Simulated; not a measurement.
# AgNMn3, PBE +U: a self-consistent calculation at fixed positions

Program: an electronic-structure code (development build), plane waves with its own PAW datasets. The cell matches entry 1509463 of the Crystallography Open Database, at 1.035 times its volume per atom.

## Input

Lengths are in Å, energies in eV and positions fractional. Keys for the starting density, mixing and convergence are left out.

```yaml
crystal:
  lattice:
    - [4.065681, 0.0, 0.0]
    - [0.0, 4.065681, 0.0]
    - [0.0, 0.0, 4.065681]
  atoms:
    - { symbol: Ag, position: [0.0, 0.0, 0.0] }
    - { symbol: "N", position: [0.5, 0.5, 0.5] }
    - { symbol: Mn, position: [0.0, 0.5, 0.5], spin: -4.5 }
    - { symbol: Mn, position: [0.5, 0.0, 0.5], spin: 4.5 }
    - { symbol: Mn, position: [0.5, 0.5, 0.0], spin: 4.5 }
kpoints:
  mp_grid: { grid: [5, 5, 5], shift: [0.5, 0.5, 0.5] }
magnetization:
  spin_polarized: true
scf:
  occupations: { method: gaussian, width: 0.2529 }
hamiltonian:
  pseudopotentials: { kind: paw }
  xc: pbe
  hubbard:
    projectors: all-electron-ortho-atomic
    sites:
      - { species: Mn, l: d, u_eff: 6.76 }
      - { species: "N", l: p, u_eff: 0.0 }
    v: [{ species: [Mn, "N"], l: [d, p], v: 1.2, r_cut: 2.439 }]
basis:
  ecutwfc: 420
```

## Result

- Free energy: -19664.4951 eV per cell, -3932.8990 eV per atom (its zero depends on the PAW datasets)
- Energy extrapolated to zero smearing: -19664.4710 eV per cell
- Valence electrons: 69
- k-points at the start of the run: 18
- Spin: collinear
- Total spin moment of the cell: about 4.4 μB

Electrons near each atom are the smooth valence density's integral over a sphere (radii in Å: Ag 1.40, N 1.02, Mn 1.40). The spheres may overlap, only waves up to 11 Å⁻¹ are summed, and the values aren't ionic charges. The spin moments are the program's own, from other spheres that don't overlap.

| Atom | Electrons | Spin moment, μB |
|---|---|---|
| Ag 1 | 18.26 | 0.00 |
| N 2 | 5.11 | -0.05 |
| Mn 3 | 14.45 | -3.80 |
| Mn 4 | 14.43 | 3.84 |
| Mn 5 | 14.43 | 3.84 |

Long-wave Fourier components of the smooth valence density, as its integral over the cell times exp(-iG·r), in electrons:

| h k l | d, Å | Re | Im |
|---|---|---|---|
| 0 0 1 | 4.066 | -1.00 | 0.00 |
| 0 1 0 | 4.066 | -1.00 | 0.00 |
| 1 0 0 | 4.066 | -0.97 | 0.00 |
| 0 1 1 | 2.875 | 5.49 | 0.00 |
| 0 1 -1 | 2.875 | 5.49 | 0.00 |
| 1 0 1 | 2.875 | 5.48 | 0.00 |
| 1 0 -1 | 2.875 | 5.48 | 0.00 |
| 1 1 0 | 2.875 | 5.48 | 0.00 |
| 1 -1 0 | 2.875 | 5.48 | 0.00 |
| 1 1 1 | 2.347 | 33.4 | 0.00 |
| 1 1 -1 | 2.347 | 33.4 | 0.00 |
| 1 -1 1 | 2.347 | 33.4 | 0.00 |
| 1 -1 -1 | 2.347 | 33.4 | 0.00 |
| 0 0 2 | 2.033 | 33.7 | 0.00 |

This state isn't known to be the ground state.
